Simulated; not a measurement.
# Au2Sn2PdO, PBE +U: a self-consistent calculation at fixed positions

Program: an electronic-structure code (development build), plane waves with its own PAW datasets. The cell is a stack of two films. It was generated, and needn't be a real material.

## Input

Lengths are in Å, energies in eV and positions fractional. Keys for the starting density, mixing and convergence are left out.

```yaml
crystal:
  lattice:
    - [3.651449, 0.061261, 0.006017]
    - [1.106742, 3.325843, -0.06184]
    - [0.022559, -0.25823, 13.16163]
  atoms:
    - { symbol: Au, position: [0.746653, 0.276759, 0.237037] }
    - { symbol: Au, position: [0.870659, 0.685819, 0.54874] }
    - { symbol: Sn, position: [0.040606, 0.616726, 0.069285] }
    - { symbol: Sn, position: [0.343667, 0.94558, 0.394145] }
    - { symbol: Pd, position: [0.552438, 0.402762, 0.899241], spin: 1.0 }
    - { symbol: O, position: [0.024831, 0.856524, 0.756463] }
kpoints:
  mp_grid: { grid: [5, 5, 2], shift: [0.0, 0.5, 0.0] }
magnetization:
  spin_polarized: true
scf:
  occupations: { method: fermi_dirac }
  lower_state_search: "off"
hamiltonian:
  pseudopotentials: { kind: paw }
  xc: pbe
  hubbard:
    projectors: all-electron-ortho-atomic
    sites: [{ species: Pd, l: d, u_eff: 1.5 }]
total_charge: -1
basis:
  ecutwfc: 420
```

## Result

- Free energy: -45872.9037 eV per cell, -7645.4839 eV per atom (its zero depends on the PAW datasets)
- Energy extrapolated to zero smearing: -45872.8391 eV per cell
- Valence electrons: 91
- k-points at the start of the run: 26
- Spin: collinear
- Total spin moment of the cell: about 0.9 μB

Electrons near each atom are the smooth valence density's integral over a sphere (radii in Å: Au 1.40, Sn 1.40, Pd 1.40, O 0.95). The spheres may overlap, only waves up to 11 Å⁻¹ are summed, and the values aren't ionic charges. The spin moments are the program's own, from other spheres that don't overlap.

| Atom | Electrons | Spin moment, μB |
|---|---|---|
| Au 1 | 17.80 | -0.01 |
| Au 2 | 17.69 | -0.01 |
| Sn 3 | 12.10 | -0.01 |
| Sn 4 | 12.16 | -0.01 |
| Pd 5 | 16.95 | 0.09 |
| O 6 | 5.23 | 0.96 |

Eigenvalues of the Hubbard occupation matrices (spin up; spin down):

- Pd 5 4d: 0.88 0.95 0.97 0.97 0.98; 0.85 0.93 0.96 0.96 0.97

Long-wave Fourier components of the smooth valence density, as its integral over the cell times exp(-iG·r), in electrons:

| h k l | d, Å | Re | Im |
|---|---|---|---|
| 0 0 1 | 13.154 | -0.09 | -10.5 |
| 0 0 2 | 6.577 | 7.03 | 6.02 |
| 0 0 3 | 4.385 | -11.0 | 15.3 |
| 1 0 0 | 3.445 | 4.95 | 16.2 |
| 1 0 1 | 3.346 | -3.44 | -0.96 |
| 1 0 -1 | 3.320 | -9.06 | -0.70 |
| 0 1 0 | 3.305 | -12.7 | 4.43 |
| 0 0 4 | 3.288 | 1.67 | -5.78 |
| 0 1 -1 | 3.235 | -4.85 | -9.76 |
| 0 1 1 | 3.176 | -26.3 | -19.1 |
| 1 0 2 | 3.072 | 11.6 | -31.3 |
| 1 0 -2 | 3.032 | -5.10 | 19.6 |
| 0 1 -2 | 3.000 | -21.4 | 12.9 |
| 1 1 0 | 2.917 | 8.46 | 7.30 |

This state isn't known to be the ground state.
